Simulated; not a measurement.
# LaBi2O4Br, r2SCANh: a self-consistent calculation at fixed positions

Program: an electronic-structure code (development build), plane waves with its own PAW datasets. The cell is a known structure type with other elements put in, at an estimated volume. It was generated, and needn't be a real material.

## Input

Lengths are in Å, energies in eV and positions fractional. Keys for the starting density, mixing and convergence are left out.

```yaml
crystal:
  lattice:
    - [3.854478, 0.0, 0.0]
    - [0.0, 3.854478, 0.0]
    - [0.0, 0.0, 9.302384]
  atoms:
    - { symbol: La, position: [0.0, 0.0, 0.0] }
    - { symbol: Bi, position: [0.5, 0.5, 0.7344] }
    - { symbol: Bi, position: [0.5, 0.5, 0.2656] }
    - { symbol: O, position: [0.5, 0.0, 0.847] }
    - { symbol: O, position: [0.0, 0.5, 0.847] }
    - { symbol: O, position: [0.5, 0.0, 0.153] }
    - { symbol: O, position: [0.0, 0.5, 0.153] }
    - { symbol: Br, position: [0.0, 0.0, 0.5] }
kpoints:
  mp_grid: { grid: [3, 3, 1], shift: [0, 0, 0] }
magnetization:
  spin_polarized: false
scf:
  occupations: { method: fermi_dirac, width: 0.0484 }
hamiltonian:
  pseudopotentials: { kind: paw }
  xc: r2scanh
basis:
  ecutwfc: 500
```

## Result

The hybrid ran on the mesh above. Its free energy and density were then corrected to a 5×5×2 mesh, by adding the change that an r2SCAN run showed between the two meshes.

- Free energy: -36156.9597 eV per cell, -4519.6200 eV per atom (its zero depends on the PAW datasets)
- Valence electrons: 72
- k-points at the start of the run: 3
- Spin: not polarised

Electrons near each atom are the smooth valence density's integral over a sphere (radii in Å: La 1.40, Bi 1.40, O 0.95, Br 1.40). The spheres may overlap, only waves up to 11 Å⁻¹ are summed, and the values aren't ionic charges.

| Atom | Electrons |
|---|---|
| La 1 | 8.40 |
| Bi 2 | 12.77 |
| Bi 3 | 12.77 |
| O 4 | 5.80 |
| O 5 | 5.80 |
| O 6 | 5.80 |
| O 7 | 5.80 |
| Br 8 | 6.11 |

Long-wave Fourier components of the smooth valence density, as its integral over the cell times exp(-iG·r), in electrons:

| h k l | d, Å | Re | Im |
|---|---|---|---|
| 0 0 1 | 9.302 | 14.0 | 0.00 |
| 0 0 2 | 4.651 | -17.1 | 0.00 |
| 0 1 0 | 3.854 | -9.36 | 0.00 |
| 1 0 0 | 3.854 | -9.36 | 0.00 |
| 0 1 1 | 3.561 | 3.44 | 0.00 |
| 0 1 -1 | 3.561 | 3.44 | 0.00 |
| 1 0 1 | 3.561 | 3.44 | 0.00 |
| 1 0 -1 | 3.561 | 3.44 | 0.00 |
| 0 0 3 | 3.101 | -12.0 | 0.00 |
| 0 1 2 | 2.968 | 22.1 | 0.00 |
| 0 1 -2 | 2.968 | 22.1 | 0.00 |
| 1 0 2 | 2.968 | 22.1 | 0.00 |
| 1 0 -2 | 2.968 | 22.1 | 0.00 |
| 1 1 0 | 2.725 | 2.74 | 0.00 |

This state isn't known to be the ground state.
